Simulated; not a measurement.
# Yb2As4Zn2, PBE: a self-consistent calculation at fixed positions

Program: an electronic-structure code (development build), plane waves with its own PAW datasets. The cell is a known structure type with other elements put in, then strained and with its atoms displaced. It was generated, and needn't be a real material.

## Input

Lengths are in Å, energies in eV and positions fractional. Keys for the starting density, mixing and convergence are left out.

```yaml
crystal:
  lattice:
    - [-0.018416, 6.106581, 0.043448]
    - [5.895415, -0.018416, -0.13221]
    - [3.070709, 3.000634, -5.925694]
  atoms:
    - { symbol: Yb, position: [0.500553, 0.504752, 0.998604] }
    - { symbol: Yb, position: [0.260588, 0.747662, 0.496631] }
    - { symbol: As, position: [0.381719, 0.347723, 0.745884] }
    - { symbol: As, position: [0.635091, 0.130814, 0.250719] }
    - { symbol: As, position: [0.872196, 0.881048, 0.747953] }
    - { symbol: As, position: [0.104317, 0.609362, 0.255667] }
    - { symbol: Zn, position: [0.995912, 0.999499, 0.003643] }
    - { symbol: Zn, position: [0.758271, 0.246379, 0.493754] }
kpoints:
  mp_grid: { grid: [4, 4, 3], shift: [0.0, 0.5, 0.5] }
magnetization:
  spin_polarized: false
scf:
  occupations: { method: fermi_dirac }
  lower_state_search: "off"
hamiltonian:
  pseudopotentials: { kind: paw }
  xc: pbe
basis:
  ecutwfc: 420
```

## Result

- Free energy: -53653.0999 eV per cell, -6706.6375 eV per atom (its zero depends on the PAW datasets)
- Energy extrapolated to zero smearing: -53652.8385 eV per cell
- Valence electrons: 132
- k-points at the start of the run: 24
- Spin: not polarised

Electrons near each atom are the smooth valence density's integral over a sphere (radii in Å: Yb 1.40, As 1.40, Zn 1.40). The spheres may overlap, only waves up to 11 Å⁻¹ are summed, and the values aren't ionic charges.

| Atom | Electrons |
|---|---|
| Yb 1 | 22.24 |
| Yb 2 | 22.20 |
| As 3 | 14.16 |
| As 4 | 14.23 |
| As 5 | 14.19 |
| As 6 | 14.18 |
| Zn 7 | 11.18 |
| Zn 8 | 11.31 |

Long-wave Fourier components of the smooth valence density, as its integral over the cell times exp(-iG·r), in electrons:

| h k l | d, Å | Re | Im |
|---|---|---|---|
| 0 0 1 | 5.876 | -1.04 | -0.94 |
| 1 0 0 | 5.450 | -9.95 | -7.47 |
| 1 0 1 | 5.387 | -8.36 | 8.25 |
| 0 1 1 | 5.364 | -9.26 | -6.86 |
| 0 1 0 | 5.174 | -9.37 | 7.72 |
| 1 -1 0 | 4.252 | -0.20 | 1.06 |
| 1 1 1 | 4.228 | -0.12 | -0.65 |
| 1 -1 -1 | 3.516 | 51.9 | -46.3 |
| 1 1 2 | 3.469 | 56.0 | -44.0 |
| 1 1 0 | 3.396 | 50.2 | 41.7 |
| 1 -1 1 | 3.377 | 54.4 | 42.6 |
| 0 1 2 | 3.332 | -10.1 | 10.6 |
| 1 0 -1 | 3.319 | -9.02 | 11.3 |
| 1 0 2 | 3.276 | -9.85 | -10.1 |

This state isn't known to be the ground state.
